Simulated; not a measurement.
# Rh2Yb2In4, a composed functional: a self-consistent calculation at fixed positions

Program: an electronic-structure code (development build), plane waves with its own PAW datasets. The cell is a known structure type with other elements put in, at an estimated volume. It was generated, and needn't be a real material.

## Input

Lengths are in Å, energies in eV and positions fractional. Keys for the starting density, mixing and convergence are left out.

```yaml
crystal:
  lattice:
    - [4.293425, 0.0, 0.0]
    - [2.146712, -4.912724, 0.0]
    - [0.0, 0.0, -7.61647]
  atoms:
    - { symbol: Rh, position: [0.78927, 0.42146, 0.75] }
    - { symbol: Rh, position: [0.21073, 0.57854, 0.25] }
    - { symbol: Yb, position: [0.06437, 0.87126, 0.75] }
    - { symbol: Yb, position: [0.93563, 0.12874, 0.25] }
    - { symbol: In, position: [0.35174, 0.29652, 0.94903] }
    - { symbol: In, position: [0.64826, 0.70348, 0.44903] }
    - { symbol: In, position: [0.64826, 0.70348, 0.05097] }
    - { symbol: In, position: [0.35174, 0.29652, 0.55097] }
kpoints:
  mp_grid: { grid: [5, 4, 3], shift: [0.5, 0.5, 0.0] }
magnetization:
  spin_polarized: false
scf:
  occupations: { method: cold, width: 0.0338 }
  lower_state_search: "off"
hamiltonian:
  pseudopotentials: { kind: paw }
  xc: { exchange: b88, correlation: lda }
basis:
  ecutwfc: 420
```

## Result

- Free energy: -63456.5133 eV per cell, -7932.0642 eV per atom (its zero depends on the PAW datasets)
- Energy extrapolated to zero smearing: -63456.5134 eV per cell
- Valence electrons: 134
- k-points at the start of the run: 20
- Spin: not polarised

Electrons near each atom are the smooth valence density's integral over a sphere (radii in Å: Rh 1.40, Yb 1.40, In 1.40). The spheres may overlap, only waves up to 11 Å⁻¹ are summed, and the values aren't ionic charges.

| Atom | Electrons |
|---|---|
| Rh 1 | 16.57 |
| Rh 2 | 16.57 |
| Yb 3 | 22.18 |
| Yb 4 | 22.18 |
| In 5 | 11.75 |
| In 6 | 11.75 |
| In 7 | 11.75 |
| In 8 | 11.75 |

Long-wave Fourier components of the smooth valence density, as its integral over the cell times exp(-iG·r), in electrons:

| h k l | d, Å | Re | Im |
|---|---|---|---|
| 0 1 0 | 4.913 | -9.02 | 0.00 |
| 0 1 1 | 4.128 | -3.66 | 0.00 |
| 0 1 -1 | 4.128 | 3.66 | 0.00 |
| 1 0 0 | 3.934 | 18.8 | 0.00 |
| 1 1 0 | 3.934 | 18.8 | 0.00 |
| 0 0 2 | 3.808 | -33.6 | 0.00 |
| 1 0 1 | 3.495 | -0.80 | 0.00 |
| 1 0 -1 | 3.495 | 0.80 | 0.00 |
| 1 1 1 | 3.495 | 0.81 | 0.00 |
| 1 1 -1 | 3.495 | -0.81 | 0.00 |
| 0 1 2 | 3.010 | -10.7 | 0.00 |
| 0 1 -2 | 3.010 | -10.7 | 0.00 |
| 1 0 2 | 2.736 | -46.9 | 0.00 |
| 1 0 -2 | 2.736 | -46.9 | 0.00 |

This state isn't known to be the ground state.
